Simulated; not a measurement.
# Si18C17, r2SCAN: a self-consistent calculation at fixed positions

Program: an electronic-structure code (development build), plane waves with its own PAW datasets. The cell is a crystal's, with a point defect. It was generated, and needn't be a real material.

## Input

Lengths are in Å, energies in eV and positions fractional. Keys for the starting density, mixing and convergence are left out.

```yaml
crystal:
  lattice:
    - [9.26611077, 0.0, 0.0]
    - [-4.63305539, 8.02468732, 0.0]
    - [0.0, 0.0, 4.9882563]
  atoms:
    - { symbol: Si, position: [0.111111111, 0.888888889, 0.0] }
    - { symbol: Si, position: [0.111111111, 0.222222222, 0.0] }
    - { symbol: Si, position: [0.119481301, 0.559740651, 0.004557568], spin: 0.25 }
    - { symbol: Si, position: [0.444444444, 0.888888889, 0.0] }
    - { symbol: Si, position: [0.444444444, 0.222222222, 0.0] }
    - { symbol: Si, position: [0.444444444, 0.555555556, 0.0] }
    - { symbol: Si, position: [0.777777778, 0.888888889, 0.0] }
    - { symbol: Si, position: [0.773592683, 0.213852032, 0.004557568], spin: 0.25 }
    - { symbol: Si, position: [0.773592683, 0.559740651, 0.004557568], spin: 0.25 }
    - { symbol: Si, position: [0.222222222, 0.777777778, 0.5] }
    - { symbol: Si, position: [0.222222222, 0.111111111, 0.5] }
    - { symbol: Si, position: [0.222222222, 0.444444444, 0.5] }
    - { symbol: Si, position: [0.555555556, 0.777777778, 0.5] }
    - { symbol: Si, position: [0.555555556, 0.111111111, 0.5] }
    - { symbol: Si, position: [0.555555556, 0.444444444, 0.5] }
    - { symbol: Si, position: [0.888888889, 0.777777778, 0.5] }
    - { symbol: Si, position: [0.888888889, 0.111111111, 0.5] }
    - { symbol: Si, position: [0.888888889, 0.444444444, 0.485784354], spin: 0.25 }
    - { symbol: C, position: [0.111111111, 0.888888889, 0.379] }
    - { symbol: C, position: [0.111111111, 0.222222222, 0.379] }
    - { symbol: C, position: [0.111111111, 0.555555556, 0.379] }
    - { symbol: C, position: [0.444444444, 0.888888889, 0.379] }
    - { symbol: C, position: [0.444444444, 0.222222222, 0.379] }
    - { symbol: C, position: [0.444444444, 0.555555556, 0.379] }
    - { symbol: C, position: [0.777777778, 0.888888889, 0.379] }
    - { symbol: C, position: [0.777777778, 0.222222222, 0.379] }
    - { symbol: C, position: [0.777777778, 0.555555556, 0.379] }
    - { symbol: C, position: [0.222222222, 0.777777778, 0.879] }
    - { symbol: C, position: [0.222222222, 0.111111111, 0.879] }
    - { symbol: C, position: [0.222222222, 0.444444444, 0.879] }
    - { symbol: C, position: [0.555555556, 0.777777778, 0.879] }
    - { symbol: C, position: [0.555555556, 0.111111111, 0.879] }
    - { symbol: C, position: [0.555555556, 0.444444444, 0.879] }
    - { symbol: C, position: [0.888888889, 0.777777778, 0.879] }
    - { symbol: C, position: [0.888888889, 0.111111111, 0.879] }
kpoints:
  mp_grid: { grid: [3, 3, 4], shift: [0.0, 0.0, 0.5] }
magnetization:
  spin_polarized: true
scf:
  occupations: { method: fermi_dirac, width: 0.0119 }
hamiltonian:
  pseudopotentials: { kind: paw }
  xc: r2scan
basis:
  ecutwfc: 500
total_charge: 1
```

## Result

- Free energy: -15797.8280 eV per cell, -451.3665 eV per atom (its zero depends on the PAW datasets)
- Energy extrapolated to zero smearing: -15797.8270 eV per cell
- Valence electrons: 139
- k-points at the start of the run: 8
- Spin: collinear
- Total spin moment of the cell: about 1.0 μB

Electrons near each atom are the smooth valence density's integral over a sphere (radii in Å: Si 1.40, C 1.06). The spheres may overlap, only waves up to 11 Å⁻¹ are summed, and the values aren't ionic charges. The spin moments are the program's own, from other spheres that don't overlap.

| Atom | Electrons | Spin moment, μB |
|---|---|---|
| Si 1 | 4.51 | 0.00 |
| Si 2 | 4.51 | 0.00 |
| Si 3 | 4.16 | 0.05 |
| Si 4 | 4.51 | 0.01 |
| Si 5 | 4.51 | 0.00 |
| Si 6 | 4.51 | 0.01 |
| Si 7 | 4.51 | 0.01 |
| Si 8 | 4.16 | 0.05 |
| Si 9 | 4.16 | 0.05 |
| Si 10 | 4.51 | 0.00 |
| Si 11 | 4.51 | 0.00 |
| Si 12 | 4.51 | 0.00 |
| Si 13 | 4.51 | 0.00 |
| Si 14 | 4.51 | 0.00 |
| Si 15 | 4.51 | 0.00 |
| Si 16 | 4.51 | 0.00 |
| Si 17 | 4.51 | 0.00 |
| Si 18 | 4.13 | 0.03 |
| C 19 | 4.29 | 0.00 |
| C 20 | 4.29 | 0.00 |
| C 21 | 4.29 | 0.01 |
| C 22 | 4.29 | 0.00 |
| C 23 | 4.29 | 0.00 |
| C 24 | 4.29 | 0.00 |
| C 25 | 4.29 | 0.00 |
| C 26 | 4.29 | 0.01 |
| C 27 | 4.29 | 0.01 |
| C 28 | 4.29 | 0.01 |
| C 29 | 4.29 | 0.00 |
| C 30 | 4.29 | 0.01 |
| C 31 | 4.29 | 0.00 |
| C 32 | 4.29 | 0.01 |
| C 33 | 4.29 | 0.01 |
| C 34 | 4.29 | 0.01 |
| C 35 | 4.29 | 0.01 |

Long-wave Fourier components of the smooth valence density, as its integral over the cell times exp(-iG·r), in electrons:

| h k l | d, Å | Re | Im |
|---|---|---|---|
| 0 1 0 | 8.025 | 3.82 | 1.49 |
| 1 0 0 | 8.025 | -3.20 | -2.56 |
| 1 -1 0 | 8.025 | 3.82 | 1.49 |
| 0 0 1 | 4.988 | -2.47 | -2.77 |
| 1 -2 0 | 4.633 | -3.58 | 0.00 |
| 1 1 0 | 4.633 | 1.79 | 3.10 |
| 2 -1 0 | 4.633 | 1.79 | 3.10 |
| 0 1 1 | 4.237 | 1.43 | 3.17 |
| 0 1 -1 | 4.237 | 3.08 | -1.38 |
| 1 0 1 | 4.237 | -0.34 | -3.36 |
| 1 0 -1 | 4.237 | -3.46 | 0.34 |
| 1 -1 1 | 4.237 | 1.43 | 3.17 |
| 1 -1 -1 | 4.237 | 3.08 | -1.38 |
| 0 2 0 | 4.012 | -2.51 | -2.26 |

This state isn't known to be the ground state.
